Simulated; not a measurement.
# TiN2Be2, CAM-B3LYP: a self-consistent calculation at fixed positions

Program: an electronic-structure code (development build), plane waves with its own PAW datasets. The cell is a known structure type with other elements put in, at an estimated volume. It was generated, and needn't be a real material.

## Input

Lengths are in Å, energies in eV and positions fractional. Keys for the starting density, mixing and convergence are left out.

```yaml
crystal:
  lattice:
    - [1.451677, 2.514374, 0.0]
    - [-1.451677, 2.514374, 0.0]
    - [0.0, 0.0, 4.998568]
  atoms:
    - { symbol: Ti, position: [0.0, 0.0, 0.0], spin: 1.0 }
    - { symbol: "N", position: [0.33333, 0.33334, 0.2759], spin: 0.0 }
    - { symbol: "N", position: [0.66667, 0.66666, 0.7241], spin: 0.0 }
    - { symbol: Be, position: [0.33333, 0.33334, 0.622], spin: 0.0 }
    - { symbol: Be, position: [0.66667, 0.66666, 0.378], spin: 0.0 }
kpoints:
  mp_grid: { grid: [7, 7, 4], shift: [0, 0, 0] }
magnetization:
  spin_polarized: true
scf:
  occupations: { method: fermi_dirac }
hamiltonian:
  pseudopotentials: { kind: paw }
  xc: cam_b3lyp
basis:
  ecutwfc: 420
```

## Result

- Free energy: -3466.6636 eV per cell, -693.3327 eV per atom (its zero depends on the PAW datasets)
- Energy extrapolated to zero smearing: -3466.6636 eV per cell
- Valence electrons: 26
- k-points at the start of the run: 28
- Spin: collinear, with every site's spin moment under 0.01 μB

Electrons near each atom are the smooth valence density's integral over a sphere (radii in Å: Ti 1.40, N 1.02, Be 1.31). The spheres may overlap, only waves up to 11 Å⁻¹ are summed, and the values aren't ionic charges.

| Atom | Electrons |
|---|---|
| Ti 1 | 11.64 |
| N 2 | 5.28 |
| N 3 | 5.28 |
| Be 4 | 3.93 |
| Be 5 | 3.93 |

Long-wave Fourier components of the smooth valence density, as its integral over the cell times exp(-iG·r), in electrons:

| h k l | d, Å | Re | Im |
|---|---|---|---|
| 0 0 1 | 4.999 | 6.53 | 0.00 |
| 1 0 0 | 2.514 | 2.88 | 0.00 |
| 0 1 0 | 2.514 | 2.96 | 0.00 |
| 1 1 0 | 2.514 | 2.88 | 0.00 |
| 0 0 2 | 2.499 | 0.70 | 0.00 |
| 0 1 1 | 2.246 | 2.13 | 0.00 |
| 0 1 -1 | 2.246 | 10.4 | 0.00 |
| 1 0 1 | 2.246 | 2.03 | 0.00 |
| 1 0 -1 | 2.246 | 10.4 | 0.00 |
| 1 1 1 | 2.246 | 10.4 | 0.00 |
| 1 1 -1 | 2.246 | 2.03 | 0.00 |
| 0 1 2 | 1.773 | 6.73 | 0.00 |
| 0 1 -2 | 1.773 | 4.74 | 0.00 |
| 1 0 2 | 1.773 | 6.57 | 0.00 |

This state isn't known to be the ground state. A hybrid can settle in a wrong state on a partly filled d or f shell, so these values are doubtful.
